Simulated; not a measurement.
# Ti6S8P2, r2SCAN: a self-consistent calculation at fixed positions

Program: an electronic-structure code (development build), plane waves with its own PAW datasets. The cell is a known structure type with other elements put in, at an estimated volume. It was generated, and needn't be a real material.

## Input

Lengths are in Å, energies in eV and positions fractional. Keys for the starting density, mixing and convergence are left out.

```yaml
crystal:
  lattice:
    - [7.44434218, 0.0, 0.0]
    - [0.0, 6.4780676, 0.0]
    - [0.0, 0.0, 6.2210564]
  atoms:
    - { symbol: Ti, position: [0.5, 0.35265, 0.58397] }
    - { symbol: Ti, position: [0.0, 0.64735, 0.08397] }
    - { symbol: Ti, position: [0.24561, 0.82142, 0.57297] }
    - { symbol: Ti, position: [0.25439, 0.17858, 0.07297] }
    - { symbol: Ti, position: [0.75439, 0.82142, 0.57297] }
    - { symbol: Ti, position: [0.74561, 0.17858, 0.07297] }
    - { symbol: S, position: [0.2332, 0.16833, 0.6968] }
    - { symbol: S, position: [0.2668, 0.83167, 0.1968] }
    - { symbol: S, position: [0.7668, 0.16833, 0.6968] }
    - { symbol: S, position: [0.7332, 0.83167, 0.1968] }
    - { symbol: S, position: [0.0, 0.3177, 0.2447] }
    - { symbol: S, position: [0.5, 0.6823, 0.7447] }
    - { symbol: S, position: [0.0, 0.6281, 0.704] }
    - { symbol: S, position: [0.5, 0.3719, 0.204] }
    - { symbol: P, position: [0.0, 0.3231, 0.5853] }
    - { symbol: P, position: [0.5, 0.6769, 0.0853] }
kpoints:
  mp_grid: { grid: [3, 3, 3], shift: [0.0, 0.0, 0.5] }
magnetization:
  spin_polarized: false
scf:
  occupations: { method: fermi_dirac }
  lower_state_search: "off"
hamiltonian:
  pseudopotentials: { kind: paw }
  xc: r2scan
basis:
  ecutwfc: 500
```

## Result

- Free energy: -23799.3695 eV per cell, -1487.4606 eV per atom (its zero depends on the PAW datasets)
- Energy extrapolated to zero smearing: -23799.0918 eV per cell
- Valence electrons: 130
- k-points at the start of the run: 8
- Spin: not polarised

Electrons near each atom are the smooth valence density's integral over a sphere (radii in Å: Ti 1.40, S 1.32, P 1.39). The spheres may overlap, only waves up to 11 Å⁻¹ are summed, and the values aren't ionic charges.

| Atom | Electrons |
|---|---|
| Ti 1 | 10.98 |
| Ti 2 | 10.98 |
| Ti 3 | 11.06 |
| Ti 4 | 11.06 |
| Ti 5 | 11.06 |
| Ti 6 | 11.06 |
| S 7 | 5.71 |
| S 8 | 5.71 |
| S 9 | 5.71 |
| S 10 | 5.71 |
| S 11 | 5.75 |
| S 12 | 5.75 |
| S 13 | 5.74 |
| S 14 | 5.74 |
| P 15 | 5.29 |
| P 16 | 5.29 |

Long-wave Fourier components of the smooth valence density, as its integral over the cell times exp(-iG·r), in electrons:

| h k l | d, Å | Re | Im |
|---|---|---|---|
| 0 1 0 | 6.478 | 0.90 | 0.00 |
| 1 1 0 | 4.887 | 0.00 | 7.18 |
| 1 -1 0 | 4.887 | 0.00 | -7.18 |
| 1 0 1 | 4.774 | 7.30 | -4.51 |
| 1 0 -1 | 4.774 | 7.30 | 4.51 |
| 0 1 1 | 4.487 | -4.21 | -9.85 |
| 0 1 -1 | 4.487 | 4.21 | -9.85 |
| 1 1 1 | 3.843 | -6.32 | 3.10 |
| 1 1 -1 | 3.843 | -6.32 | -3.10 |
| 1 -1 1 | 3.843 | -6.32 | 3.10 |
| 1 -1 -1 | 3.843 | -6.32 | -3.10 |
| 2 0 0 | 3.722 | -11.6 | 0.00 |
| 0 2 0 | 3.239 | -36.1 | 0.00 |
| 2 1 0 | 3.227 | -36.4 | 0.00 |

This state isn't known to be the ground state.
